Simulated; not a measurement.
# F8Na2Au2, a composed functional: a self-consistent calculation at fixed positions

Program: an electronic-structure code (development build), plane waves with its own PAW datasets. The cell is a known structure type with other elements put in, at an estimated volume, with no exact symmetry. It was generated, and needn't be a real material.

## Input

Lengths are in Å, energies in eV and positions fractional. Keys for the starting density, mixing and convergence are left out.

```yaml
crystal:
  lattice:
    - [-0.13706483, 5.64332805, -0.06387072]
    - [5.49996219, -0.13706483, -0.01742173]
    - [2.69765034, 2.81252941, -5.26904855]
  atoms:
    - { symbol: F, position: [0.80418, 0.318039, 0.713057] }
    - { symbol: F, position: [0.330248, 0.467908, 0.731534] }
    - { symbol: F, position: [0.452945, 0.940068, 0.728861] }
    - { symbol: F, position: [0.950599, 0.799411, 0.73092] }
    - { symbol: F, position: [0.674624, 0.526064, 0.310981] }
    - { symbol: F, position: [0.1929, 0.674344, 0.266968] }
    - { symbol: F, position: [0.04823, 0.207515, 0.255132] }
    - { symbol: F, position: [0.542496, 0.02665, 0.286792] }
    - { symbol: Na, position: [0.251079, 0.228625, 0.498121] }
    - { symbol: Na, position: [0.757835, 0.746205, 0.493984] }
    - { symbol: Au, position: [0.507147, 0.999967, 0.983569] }
    - { symbol: Au, position: [0.996176, 0.499481, 0.995145] }
kpoints:
  mp_grid: { grid: [4, 4, 4], shift: [0.0, 0.5, 0.5] }
magnetization:
  spin_polarized: false
scf:
  occupations: { method: fermi_dirac }
  lower_state_search: "off"
hamiltonian:
  pseudopotentials: { kind: paw }
  xc: { exchange: pbe, correlation: pbe }
basis:
  ecutwfc: 420
```

## Result

- Free energy: -35735.9688 eV per cell, -2977.9974 eV per atom (its zero depends on the PAW datasets)
- Energy extrapolated to zero smearing: -35735.9684 eV per cell
- Valence electrons: 112
- k-points at the start of the run: 32
- Spin: not polarised

Electrons near each atom are the smooth valence density's integral over a sphere (radii in Å: F 0.96, Na 1.40, Au 1.40). The spheres may overlap, only waves up to 11 Å⁻¹ are summed, and the values aren't ionic charges.

| Atom | Electrons |
|---|---|
| F 1 | 6.70 |
| F 2 | 6.65 |
| F 3 | 6.67 |
| F 4 | 6.69 |
| F 5 | 6.63 |
| F 6 | 6.67 |
| F 7 | 6.68 |
| F 8 | 6.62 |
| Na 9 | 8.35 |
| Na 10 | 8.45 |
| Au 11 | 17.96 |
| Au 12 | 17.86 |

Long-wave Fourier components of the smooth valence density, as the integral over the cell of the density times exp(-iG·r), in electrons:

| h k l | d, Å | Re | Im |
|---|---|---|---|
| 0 0 1 | 5.227 | 6.83 | 1.98 |
| 1 0 1 | 5.010 | 0.59 | -3.24 |
| 1 0 0 | 4.915 | -1.43 | 1.08 |
| 0 1 1 | 4.878 | -1.25 | 0.84 |
| 0 1 0 | 4.850 | -1.45 | 0.88 |
| 1 -1 0 | 4.035 | -23.3 | -0.05 |
| 1 1 1 | 3.841 | -21.7 | 2.02 |
| 1 -1 1 | 3.212 | -34.1 | 1.99 |
| 1 -1 -1 | 3.177 | -37.8 | 4.40 |
| 1 1 2 | 3.126 | -36.2 | -6.19 |
| 1 1 0 | 3.065 | -35.3 | -1.31 |
| 1 0 2 | 2.995 | -1.25 | -2.54 |
| 0 1 2 | 2.952 | -0.65 | -0.41 |
| 1 0 -1 | 2.934 | 2.50 | -0.03 |

This state isn't known to be the ground state.
